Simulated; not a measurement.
# S4Tl2In2, PBE: a self-consistent calculation at fixed positions

Program: an electronic-structure code (development build), plane waves with its own PAW datasets. The cell matches entry 7222901 of the Crystallography Open Database, at 1.036 times its volume per atom. It carries a charge of +1 e.

## Input

Lengths are in Å, energies in eV and positions fractional. Keys for the starting density, mixing and convergence are left out.

```yaml
crystal:
  lattice:
    - [3.875839, 0.0, 0.0]
    - [-1.93792, 3.356578, 0.0]
    - [0.0, 0.0, 15.058091]
  atoms:
    - { symbol: S, position: [0.3333, 0.6667, 0.595], spin: 0.125 }
    - { symbol: S, position: [0.6666, 0.3333, 0.095], spin: 0.125 }
    - { symbol: S, position: [0.3333, 0.6667, 0.905], spin: 0.125 }
    - { symbol: S, position: [0.6667, 0.3334, 0.405], spin: 0.125 }
    - { symbol: Tl, position: [0.3333, 0.6667, 0.25], spin: 0.125 }
    - { symbol: Tl, position: [0.6666, 0.3333, 0.75], spin: 0.125 }
    - { symbol: In, position: [0.0, 0.0, 0.0], spin: 0.125 }
    - { symbol: In, position: [0.0, 0.0, 0.5], spin: 0.125 }
kpoints:
  mp_grid: { grid: [5, 5, 2], shift: [0.0, 0.0, 0.0] }
magnetization:
  spin_polarized: true
scf:
  occupations: { method: fermi_dirac, width: 0.035 }
hamiltonian:
  pseudopotentials: { kind: paw }
  xc: pbe
basis:
  ecutwfc: 420
total_charge: 1.0
```

## Result

- Free energy: -37703.5068 eV per cell, -4712.9383 eV per atom (its zero depends on the PAW datasets)
- Energy extrapolated to zero smearing: -37703.5027 eV per cell
- Valence electrons: 75
- k-points at the start of the run: 26
- Spin: collinear, with every site's spin moment under 0.01 μB

Electrons near each atom are the smooth valence density's integral over a sphere (radii in Å: S 1.32, Tl 1.40, In 1.40). The spheres may overlap, only waves up to 11 Å⁻¹ are summed, and the values aren't ionic charges.

| Atom | Electrons |
|---|---|
| S 1 | 5.19 |
| S 2 | 5.19 |
| S 3 | 5.19 |
| S 4 | 5.19 |
| Tl 5 | 11.07 |
| Tl 6 | 11.07 |
| In 7 | 11.32 |
| In 8 | 11.32 |

Long-wave Fourier components of the smooth valence density, as the integral over the cell of the density times exp(-iG·r), in electrons:

| h k l | d, Å | Re | Im |
|---|---|---|---|
| 0 0 2 | 7.529 | 8.12 | 0.00 |
| 0 0 4 | 3.764 | 24.0 | 0.00 |
| 0 1 0 | 3.357 | 2.44 | 0.00 |
| 1 -1 0 | 3.357 | 2.43 | 0.00 |
| 1 0 0 | 3.357 | 2.43 | 0.00 |
| 0 1 1 | 3.276 | 7.19 | 0.00 |
| 0 1 -1 | 3.276 | -7.18 | 0.00 |
| 1 -1 1 | 3.276 | 7.18 | 0.00 |
| 1 -1 -1 | 3.276 | -7.18 | 0.00 |
| 1 0 1 | 3.276 | -7.18 | 0.00 |
| 1 0 -1 | 3.276 | 7.18 | 0.00 |
| 0 1 2 | 3.066 | 20.4 | 0.00 |
| 0 1 -2 | 3.066 | 20.4 | 0.00 |
| 1 -1 2 | 3.066 | 20.4 | 0.00 |

This state isn't known to be the ground state.
